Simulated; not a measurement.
# Ba2HoReBi6, a composed functional: a self-consistent calculation at fixed positions

Program: an electronic-structure code (development build), plane waves with its own PAW datasets. The cell is a known structure type with other elements put in, at an estimated volume. It was generated, and needn't be a real material.

## Input

Lengths are in Å, energies in eV and positions fractional. Keys for the starting density, mixing and convergence are left out.

```yaml
crystal:
  lattice:
    - [0.0, 5.25169753, 5.25169753]
    - [5.25169753, 0.0, 5.25169753]
    - [5.25169753, 5.25169753, 0.0]
  atoms:
    - { symbol: Ba, position: [0.25, 0.25, 0.25] }
    - { symbol: Ba, position: [0.75, 0.75, 0.75] }
    - { symbol: Ho, position: [0.5, 0.5, 0.5] }
    - { symbol: Re, position: [0.0, 0.0, 0.0] }
    - { symbol: Bi, position: [0.75, 0.25, 0.25] }
    - { symbol: Bi, position: [0.25, 0.75, 0.25] }
    - { symbol: Bi, position: [0.25, 0.75, 0.75] }
    - { symbol: Bi, position: [0.75, 0.25, 0.75] }
    - { symbol: Bi, position: [0.25, 0.25, 0.75] }
    - { symbol: Bi, position: [0.75, 0.75, 0.25] }
kpoints:
  mp_grid: { grid: [3, 3, 3], shift: [0.0, 0.0, 0.0] }
magnetization:
  spin_polarized: false
scf:
  occupations: { method: fermi_dirac, width: 0.1032 }
  lower_state_search: standard
hamiltonian:
  pseudopotentials: { kind: paw }
  xc: { exchange: r2scan, correlation: pbesol }
basis:
  ecutwfc: 500
```

## Result

- Free energy: -108736.2606 eV per cell, -10873.6261 eV per atom (its zero depends on the PAW datasets)
- Energy extrapolated to zero smearing: -108736.0846 eV per cell
- Valence electrons: 146
- k-points at the start of the run: 14 (the crystal's symmetry wasn't imposed)
- Spin: not polarised

Electrons near each atom are the smooth valence density's integral over a sphere (radii in Å: Ba 1.40, Ho 1.40, Re 1.40, Bi 1.40). The spheres may overlap, only waves up to 11 Å⁻¹ are summed, and the values aren't ionic charges.

| Atom | Electrons |
|---|---|
| Ba 1 | 7.37 |
| Ba 2 | 7.37 |
| Ho 3 | 19.75 |
| Re 4 | 14.00 |
| Bi 5 | 13.09 |
| Bi 6 | 13.09 |
| Bi 7 | 13.09 |
| Bi 8 | 13.09 |
| Bi 9 | 13.09 |
| Bi 10 | 13.09 |

Long-wave Fourier components of the smooth valence density, as its integral over the cell times exp(-iG·r), in electrons:

| h k l | d, Å | Re | Im |
|---|---|---|---|
| 0 0 1 | 6.064 | -5.72 | 0.00 |
| 0 1 0 | 6.064 | -5.73 | 0.00 |
| 1 0 0 | 6.064 | -5.72 | 0.00 |
| 1 1 1 | 6.064 | -5.72 | 0.00 |
| 0 1 1 | 5.252 | 40.7 | 0.00 |
| 1 0 1 | 5.252 | 40.7 | 0.00 |
| 1 1 0 | 5.252 | 40.7 | 0.00 |
| 1 2 1 | 3.713 | 15.6 | 0.00 |
| 2 1 1 | 3.713 | 15.6 | 0.00 |
| 0 1 -1 | 3.713 | 15.6 | 0.00 |
| 1 0 -1 | 3.713 | 15.6 | 0.00 |
| 1 1 2 | 3.713 | 15.6 | 0.00 |
| 1 -1 0 | 3.713 | 15.6 | 0.00 |
| 1 1 -1 | 3.167 | -5.21 | 0.00 |

This state isn't known to be the ground state.
